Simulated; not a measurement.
# B2Yb2Rh6, r2SCAN: a self-consistent calculation at fixed positions

Program: an electronic-structure code (development build), plane waves with its own PAW datasets. The cell is strained, with displaced atoms. It was generated, and needn't be a real material.

## Input

Lengths are in Å, energies in eV and positions fractional. Keys for the starting density, mixing and convergence are left out.

```yaml
crystal:
  lattice:
    - [8.092521, 0.001399, 0.062368]
    - [0.000699, 4.045105, -0.01315]
    - [0.031184, -0.01315, 4.028046]
  atoms:
    - { symbol: B, position: [0.260297, 0.481855, 0.501763] }
    - { symbol: B, position: [0.777688, 0.483636, 0.468512] }
    - { symbol: Yb, position: [0.984774, 0.012001, 0.021712] }
    - { symbol: Yb, position: [0.493306, 0.977758, 0.017815] }
    - { symbol: Rh, position: [0.985984, 0.536426, 0.446545] }
    - { symbol: Rh, position: [0.50498, 0.510223, 0.469195] }
    - { symbol: Rh, position: [0.239843, 0.976119, 0.500421] }
    - { symbol: Rh, position: [0.762967, 0.012029, 0.51145] }
    - { symbol: Rh, position: [0.246368, 0.534422, 0.955343] }
    - { symbol: Rh, position: [0.751594, 0.54026, 0.034892] }
kpoints:
  mp_grid: { grid: [3, 5, 5], shift: [0.5, 0.5, 0.0] }
magnetization:
  spin_polarized: true
scf:
  occupations: { method: fermi_dirac, width: 0.0999 }
hamiltonian:
  pseudopotentials: { kind: paw }
  xc: r2scan
basis:
  ecutwfc: 500
```

## Result

- Free energy: -66419.3878 eV per cell, -6641.9388 eV per atom (its zero depends on the PAW datasets)
- Energy extrapolated to zero smearing: -66419.2293 eV per cell
- Valence electrons: 156
- k-points at the start of the run: 38
- Spin: collinear
- Total spin moment of the cell: about 1.6 μB

Electrons near each atom are the smooth valence density's integral over a sphere (radii in Å: B 1.15, Yb 1.40, Rh 1.40). The spheres may overlap, only waves up to 11 Å⁻¹ are summed, and the values aren't ionic charges. The spin moments are the program's own, from other spheres that don't overlap.

| Atom | Electrons | Spin moment, μB |
|---|---|---|
| B 1 | 3.85 | 0.00 |
| B 2 | 4.72 | 0.00 |
| Yb 3 | 22.40 | 0.68 |
| Yb 4 | 22.26 | 0.66 |
| Rh 5 | 17.10 | 0.04 |
| Rh 6 | 16.67 | 0.05 |
| Rh 7 | 16.74 | 0.04 |
| Rh 8 | 16.83 | 0.05 |
| Rh 9 | 16.81 | 0.03 |
| Rh 10 | 16.96 | 0.04 |

Long-wave Fourier components of the smooth valence density, as the integral over the cell of the density times exp(-iG·r), in electrons:

| h k l | d, Å | Re | Im |
|---|---|---|---|
| 1 0 0 | 8.092 | 2.98 | 3.04 |
| 2 0 0 | 4.046 | 7.81 | 7.81 |
| 0 1 0 | 4.045 | 8.73 | 11.7 |
| 0 0 1 | 4.028 | 7.94 | -10.2 |
| 1 0 1 | 3.628 | 5.08 | -2.24 |
| 1 1 0 | 3.619 | 3.90 | -2.05 |
| 1 -1 0 | 3.618 | -0.68 | 1.51 |
| 1 0 -1 | 3.584 | -7.40 | 1.86 |
| 2 0 1 | 2.877 | 15.6 | -8.45 |
| 0 1 -1 | 2.863 | 12.6 | 0.60 |
| 2 1 0 | 2.861 | 13.4 | 1.93 |
| 2 -1 0 | 2.860 | 13.2 | 4.40 |
| 0 1 1 | 2.845 | 14.5 | 4.08 |
| 2 0 -1 | 2.833 | 13.1 | 12.3 |

This state isn't known to be the ground state.
